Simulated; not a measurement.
# Ge2Co2Gd, HSE06: a self-consistent calculation at fixed positions

Program: an electronic-structure code (development build), plane waves with its own PAW datasets. The cell is a known structure type with other elements put in, at an estimated volume. It was generated, and needn't be a real material.

## Input

Lengths are in Å, energies in eV and positions fractional. Keys for the starting density, mixing and convergence are left out.

```yaml
crystal:
  lattice:
    - [0.0, 4.05521, 0.0]
    - [4.05521, 0.0, 0.0]
    - [2.027605, 2.027605, -5.479656]
  atoms:
    - { symbol: Ge, position: [0.375, 0.375, 0.25] }
    - { symbol: Ge, position: [0.625, 0.625, 0.75] }
    - { symbol: Co, position: [0.75, 0.25, 0.5], spin: 3.0 }
    - { symbol: Co, position: [0.25, 0.75, 0.5], spin: -3.0 }
    - { symbol: Gd, position: [0.0, 0.0, 0.0], spin: 7.0 }
kpoints:
  mp_grid: { grid: [5, 5, 4], shift: [0, 0, 0] }
magnetization:
  spin_polarized: true
scf:
  occupations: { method: fermi_dirac, width: 0.0432 }
hamiltonian:
  pseudopotentials: { kind: paw }
  xc: hse06
basis:
  ecutwfc: 420
```

## Result

- Free energy: -28177.7786 eV per cell, -5635.5557 eV per atom (its zero depends on the PAW datasets)
- Energy extrapolated to zero smearing: -28177.7762 eV per cell
- Valence electrons: 80
- k-points at the start of the run: 33
- Spin: collinear
- Total spin moment of the cell: about 7.1 μB

Electrons near each atom are the smooth valence density's integral over a sphere (radii in Å: Ge 1.40, Co 1.39, Gd 1.40). The spheres may overlap, only waves up to 11 Å⁻¹ are summed, and the values aren't ionic charges. The spin moments are the program's own, from other spheres that don't overlap.

| Atom | Electrons | Spin moment, μB |
|---|---|---|
| Ge 1 | 13.12 | -0.02 |
| Ge 2 | 13.12 | -0.02 |
| Co 3 | 16.52 | 1.84 |
| Co 4 | 16.52 | -1.89 |
| Gd 5 | 15.61 | 7.11 |

Long-wave Fourier components of the smooth valence density, as its integral over the cell times exp(-iG·r), in electrons:

| h k l | d, Å | Re | Im |
|---|---|---|---|
| 0 0 1 | 5.480 | -16.0 | 0.00 |
| 0 1 0 | 3.803 | -3.08 | 0.00 |
| 0 1 1 | 3.803 | -3.08 | 0.00 |
| 1 0 0 | 3.803 | -3.08 | 0.00 |
| 1 0 1 | 3.803 | -3.08 | 0.00 |
| 1 1 1 | 2.868 | 4.12 | 0.00 |
| 1 -1 0 | 2.868 | 4.13 | 0.00 |
| 0 0 2 | 2.740 | 15.0 | 0.00 |
| 0 1 2 | 2.714 | 22.3 | 0.00 |
| 0 1 -1 | 2.714 | 22.3 | 0.00 |
| 1 0 2 | 2.714 | 22.3 | 0.00 |
| 1 0 -1 | 2.714 | 22.3 | 0.00 |
| 1 1 0 | 2.541 | 31.6 | 0.00 |
| 1 1 2 | 2.541 | 31.6 | 0.00 |

This state isn't known to be the ground state.
